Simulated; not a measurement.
# Sb8Cr6, r2SCAN: a self-consistent calculation at fixed positions

Program: an electronic-structure code (development build), plane waves with its own PAW datasets. The cell is a known structure type with other elements put in, at an estimated volume. It was generated, and needn't be a real material.

## Input

Lengths are in Å, energies in eV and positions fractional. Keys for the starting density, mixing and convergence are left out.

```yaml
crystal:
  lattice:
    - [0.0, 8.539201, 2.879803]
    - [0.0, 0.0, 5.759606]
    - [6.954139, 0.0, -2.879803]
  atoms:
    - { symbol: Sb, position: [0.8478, 0.4442, 0.6934] }
    - { symbol: Sb, position: [0.1522, 0.5986, 0.3066] }
    - { symbol: Sb, position: [0.3478, 0.0008, 0.8066] }
    - { symbol: Sb, position: [0.6522, 0.542, 0.1934] }
    - { symbol: Sb, position: [0.0048, 0.8223, 0.1564] }
    - { symbol: Sb, position: [0.9952, 0.6707, 0.8436] }
    - { symbol: Sb, position: [0.5048, 0.9159, 0.3436] }
    - { symbol: Sb, position: [0.4952, 0.0771, 0.6564] }
    - { symbol: Cr, position: [0.16252, 0.16984, 0.49064] }
    - { symbol: Cr, position: [0.83748, 0.84172, 0.50936] }
    - { symbol: Cr, position: [0.66252, 0.9292, 0.00936] }
    - { symbol: Cr, position: [0.33748, 0.58236, 0.99064] }
    - { symbol: Cr, position: [0.0, 0.25, 0.0] }
    - { symbol: Cr, position: [0.5, 0.5, 0.5] }
kpoints:
  mp_grid: { grid: [2, 4, 3], shift: [0.5, 0.0, 0.0] }
magnetization:
  spin_polarized: false
scf:
  occupations: { method: fermi_dirac, width: 0.0197 }
  lower_state_search: "off"
hamiltonian:
  pseudopotentials: { kind: paw }
  xc: r2scan
basis:
  ecutwfc: 500
```

## Result

- Free energy: -72239.5107 eV per cell, -5159.9651 eV per atom (its zero depends on the PAW datasets)
- Energy extrapolated to zero smearing: -72239.4921 eV per cell
- Valence electrons: 204
- k-points at the start of the run: 12
- Spin: not polarised

Electrons near each atom are the smooth valence density's integral over a sphere (radii in Å: Sb 1.40, Cr 1.40). The spheres may overlap, only waves up to 11 Å⁻¹ are summed, and the values aren't ionic charges.

| Atom | Electrons |
|---|---|
| Sb 1 | 13.67 |
| Sb 2 | 13.67 |
| Sb 3 | 13.67 |
| Sb 4 | 13.67 |
| Sb 5 | 14.12 |
| Sb 6 | 14.12 |
| Sb 7 | 14.12 |
| Sb 8 | 14.12 |
| Cr 9 | 12.82 |
| Cr 10 | 12.82 |
| Cr 11 | 12.82 |
| Cr 12 | 12.82 |
| Cr 13 | 12.84 |
| Cr 14 | 12.84 |

Long-wave Fourier components of the smooth valence density, as its integral over the cell times exp(-iG·r), in electrons:

| h k l | d, Å | Re | Im |
|---|---|---|---|
| 1 0 1 | 5.392 | 16.4 | 0.00 |
| 1 0 -1 | 5.392 | 16.4 | 0.00 |
| 0 1 0 | 5.080 | 0.51 | 26.5 |
| 0 1 -1 | 5.080 | -26.5 | 0.52 |
| 1 1 0 | 5.080 | -26.5 | 0.51 |
| 1 1 -1 | 5.080 | 0.52 | 26.5 |
| 2 0 0 | 4.270 | 31.6 | 0.00 |
| 1 -1 0 | 3.888 | -3.91 | -3.90 |
| 1 -1 1 | 3.888 | 3.90 | -3.91 |
| 2 1 0 | 3.888 | 3.90 | 3.91 |
| 2 1 -1 | 3.888 | -3.91 | 3.90 |
| 2 0 1 | 3.639 | -40.3 | 0.00 |
| 2 0 -1 | 3.639 | 40.3 | 0.00 |
| 0 1 1 | 3.533 | 14.6 | 18.1 |

This state isn't known to be the ground state.
